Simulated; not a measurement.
# Fe2Ti4O10, PBE +U: a self-consistent calculation at fixed positions

Program: an electronic-structure code (development build), plane waves with its own PAW datasets. The cell is strained, with displaced atoms. It was generated, and needn't be a real material.

## Input

Lengths are in Å, energies in eV and positions fractional. Keys for the starting density, mixing and convergence are left out.

```yaml
crystal:
  lattice:
    - [3.742656, 0.005761, 0.04213]
    - [1.863803, -4.841415, 0.026471]
    - [-0.113211, 0.011121, -10.071126]
  atoms:
    - { symbol: Fe, position: [0.213556, 0.600277, 0.742146], spin: 4.0 }
    - { symbol: Fe, position: [0.822533, 0.388032, 0.246588], spin: -4.0 }
    - { symbol: Ti, position: [0.135096, 0.727555, 0.430311], spin: 1.0 }
    - { symbol: Ti, position: [0.851789, 0.292955, 0.931054], spin: -1.0 }
    - { symbol: Ti, position: [0.877775, 0.265716, 0.567621], spin: 1.0 }
    - { symbol: Ti, position: [0.131871, 0.724674, 0.063839], spin: -1.0 }
    - { symbol: O, position: [0.799157, 0.439445, 0.747215] }
    - { symbol: O, position: [0.207507, 0.557552, 0.247484] }
    - { symbol: O, position: [0.076267, 0.88955, 0.891828] }
    - { symbol: O, position: [0.932967, 0.104492, 0.381528] }
    - { symbol: O, position: [0.946481, 0.099146, 0.11083] }
    - { symbol: O, position: [0.061704, 0.911559, 0.607891] }
    - { symbol: O, position: [0.300211, 0.374112, 0.935716] }
    - { symbol: O, position: [0.676513, 0.61462, 0.435337] }
    - { symbol: O, position: [0.682249, 0.632156, 0.064313] }
    - { symbol: O, position: [0.317051, 0.365659, 0.567809] }
kpoints:
  mp_grid: { grid: [5, 4, 2], shift: [0.5, 0.0, 0.5] }
magnetization:
  spin_polarized: true
scf:
  occupations: { method: gaussian, width: 0.0693 }
hamiltonian:
  pseudopotentials: { kind: paw }
  xc: pbe
  hubbard:
    projectors: all-electron-ortho-atomic
    sites:
      - { species: Fe, l: d, u_eff: 6.42 }
      - { species: Ti, l: d, u_eff: 6.83 }
      - { species: O, l: p, u_eff: 4.29 }
total_charge: 2
basis:
  ecutwfc: 420
```

## Result

- Free energy: -24626.1925 eV per cell, -1539.1370 eV per atom (its zero depends on the PAW datasets)
- Energy extrapolated to zero smearing: -24626.1925 eV per cell
- Valence electrons: 138
- k-points at the start of the run: 20
- Spin: collinear
- Total spin moment of the cell: about 0.0 μB

Electrons near each atom are the smooth valence density's integral over a sphere (radii in Å: Fe 1.40, Ti 1.40, O 0.95). The spheres may overlap, only waves up to 11 Å⁻¹ are summed, and the values aren't ionic charges. The spin moments are the program's own, from other spheres that don't overlap.

| Atom | Electrons | Spin moment, μB |
|---|---|---|
| Fe 1 | 15.24 | 4.14 |
| Fe 2 | 15.44 | -4.08 |
| Ti 3 | 11.41 | -0.01 |
| Ti 4 | 11.42 | 0.00 |
| Ti 5 | 11.82 | 0.00 |
| Ti 6 | 11.69 | -0.01 |
| O 7 | 5.86 | 0.13 |
| O 8 | 5.85 | -0.12 |
| O 9 | 5.78 | 0.08 |
| O 10 | 5.81 | -0.07 |
| O 11 | 5.81 | -0.08 |
| O 12 | 5.87 | 0.06 |
| O 13 | 5.87 | 0.05 |
| O 14 | 5.85 | -0.05 |
| O 15 | 5.88 | -0.05 |
| O 16 | 5.87 | 0.07 |

Long-wave Fourier components of the smooth valence density, as its integral over the cell times exp(-iG·r), in electrons:

| h k l | d, Å | Re | Im |
|---|---|---|---|
| 0 0 1 | 10.069 | -0.05 | -0.12 |
| 0 0 2 | 5.035 | 5.60 | -1.80 |
| 0 1 0 | 4.844 | -34.7 | -1.19 |
| 0 1 -1 | 4.369 | -1.06 | 1.92 |
| 0 1 1 | 4.362 | -1.18 | -0.01 |
| 0 1 -2 | 3.495 | 18.2 | 1.53 |
| 1 0 0 | 3.494 | 41.5 | -1.67 |
| 1 1 0 | 3.487 | 39.4 | -1.92 |
| 0 1 2 | 3.487 | 17.2 | 1.41 |
| 0 0 3 | 3.356 | 2.49 | 1.01 |
| 1 0 -1 | 3.322 | -15.3 | 3.07 |
| 1 1 -1 | 3.317 | 11.4 | -1.11 |
| 1 0 1 | 3.281 | 15.2 | -1.79 |
| 1 1 1 | 3.273 | -13.7 | 0.62 |

This state isn't known to be the ground state.
